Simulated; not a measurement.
# CdGa2Se4, a composed functional: a self-consistent calculation at fixed positions

Program: an electronic-structure code (development build), plane waves with its own PAW datasets. The cell is a known structure type with other elements put in, at an estimated volume. It was generated, and needn't be a real material.

## Input

Lengths are in Å, energies in eV and positions fractional. Keys for the starting density, mixing and convergence are left out.

```yaml
crystal:
  lattice:
    - [0.0, 5.748783, 0.0]
    - [5.748783, 0.0, 0.0]
    - [2.874392, 2.874392, -5.571404]
  atoms:
    - { symbol: Cd, position: [0.0, 0.0, 0.0] }
    - { symbol: Ga, position: [0.75, 0.25, 0.5] }
    - { symbol: Ga, position: [0.5, 0.5, 0.0] }
    - { symbol: Se, position: [0.395, 0.405, 0.73] }
    - { symbol: Se, position: [0.595, 0.125, 0.27] }
    - { symbol: Se, position: [0.875, 0.865, 0.73] }
    - { symbol: Se, position: [0.135, 0.605, 0.27] }
kpoints:
  mp_grid: { grid: [4, 4, 3], shift: [0.0, 0.0, 0.0] }
magnetization:
  spin_polarized: false
scf:
  occupations: { method: tetrahedron }
  lower_state_search: "off"
hamiltonian:
  pseudopotentials: { kind: paw }
  xc: { exchange: { rpw86: 0.39, slater: 0.61 }, correlation: lda }
basis:
  ecutwfc: 420
```

## Result

- Free energy: -37517.8443 eV per cell, -5359.6920 eV per atom (its zero depends on the PAW datasets)
- Valence electrons: 110
- k-points at the start of the run: 26
- Spin: not polarised

Electrons near each atom are the smooth valence density's integral over a sphere (radii in Å: Cd 1.40, Ga 1.40, Se 1.40). The spheres may overlap, only waves up to 11 Å⁻¹ are summed, and the values aren't ionic charges.

| Atom | Electrons |
|---|---|
| Cd 1 | 18.79 |
| Ga 2 | 12.11 |
| Ga 3 | 12.14 |
| Se 4 | 15.07 |
| Se 5 | 15.07 |
| Se 6 | 15.07 |
| Se 7 | 15.07 |

Long-wave Fourier components of the smooth valence density, as its integral over the cell times exp(-iG·r), in electrons:

| h k l | d, Å | Re | Im |
|---|---|---|---|
| 0 0 1 | 5.571 | 10.4 | 0.00 |
| 0 1 1 | 5.109 | 2.53 | 9.77 |
| 1 0 1 | 5.109 | 2.53 | -9.77 |
| 1 0 0 | 5.109 | 2.53 | 9.77 |
| 0 1 0 | 5.109 | 2.53 | -9.77 |
| 1 1 1 | 4.065 | 16.1 | 0.00 |
| 1 -1 0 | 4.065 | 16.1 | 0.00 |
| 1 1 2 | 3.284 | 33.1 | -45.3 |
| 1 -1 -1 | 3.284 | 33.1 | -45.3 |
| 1 -1 1 | 3.284 | 33.1 | 45.3 |
| 1 1 0 | 3.284 | 33.1 | 45.3 |
| 0 1 2 | 3.120 | 8.08 | -9.85 |
| 1 0 2 | 3.120 | 8.08 | 9.85 |
| 0 1 -1 | 3.120 | 8.08 | 9.85 |

This state isn't known to be the ground state.
